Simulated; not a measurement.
# Sn2O2, r2SCAN: a self-consistent calculation at fixed positions

Program: an electronic-structure code (development build), plane waves with its own PAW datasets. The cell matches entry 7206470 of the Crystallography Open Database, at 1.021 times its volume per atom.

## Input

Lengths are in Å, energies in eV and positions fractional. Keys for the starting density, mixing and convergence are left out.

```yaml
crystal:
  lattice:
    - [3.8762903, 0.0, 0.0]
    - [0.0, 3.8762903, 0.0]
    - [0.0, 0.0, 4.92818744]
  atoms:
    - { symbol: Sn, position: [0.25, 0.25, 0.2377] }
    - { symbol: Sn, position: [0.75, 0.75, 0.7623] }
    - { symbol: O, position: [0.75, 0.25, 0.0] }
    - { symbol: O, position: [0.25, 0.75, 0.0] }
kpoints:
  mp_grid: { grid: [5, 5, 4], shift: [0.5, 0.5, 0.0] }
magnetization:
  spin_polarized: false
scf:
  occupations: { method: fermi_dirac }
  lower_state_search: "off"
hamiltonian:
  pseudopotentials: { kind: paw }
  xc: r2scan
basis:
  ecutwfc: 500
```

## Result

- Free energy: -13214.6282 eV per cell, -3303.6571 eV per atom (its zero depends on the PAW datasets)
- Energy extrapolated to zero smearing: -13214.6265 eV per cell
- Valence electrons: 40
- k-points at the start of the run: 18
- Spin: not polarised

Electrons near each atom are the smooth valence density's integral over a sphere (radii in Å: Sn 1.40, O 0.95). The spheres may overlap, only waves up to 11 Å⁻¹ are summed, and the values aren't ionic charges.

| Atom | Electrons |
|---|---|
| Sn 1 | 12.11 |
| Sn 2 | 12.11 |
| O 3 | 5.69 |
| O 4 | 5.69 |

Long-wave Fourier components of the smooth valence density, as its integral over the cell times exp(-iG·r), in electrons:

| h k l | d, Å | Re | Im |
|---|---|---|---|
| 0 0 1 | 4.928 | 12.4 | 0.00 |
| 0 1 1 | 3.047 | -16.4 | 0.00 |
| 0 1 -1 | 3.047 | 16.4 | 0.00 |
| 1 0 1 | 3.047 | -16.4 | 0.00 |
| 1 0 -1 | 3.047 | 16.4 | 0.00 |
| 1 1 0 | 2.741 | -6.55 | 0.00 |
| 1 -1 0 | 2.741 | 6.55 | 0.00 |
| 0 0 2 | 2.464 | -5.44 | 0.00 |
| 1 1 1 | 2.395 | 6.75 | 0.00 |
| 1 1 -1 | 2.395 | 6.75 | 0.00 |
| 1 -1 1 | 2.395 | -6.75 | 0.00 |
| 1 -1 -1 | 2.395 | -6.75 | 0.00 |
| 0 1 2 | 2.079 | -1.56 | 0.00 |
| 0 1 -2 | 2.079 | 1.56 | 0.00 |

This state isn't known to be the ground state.
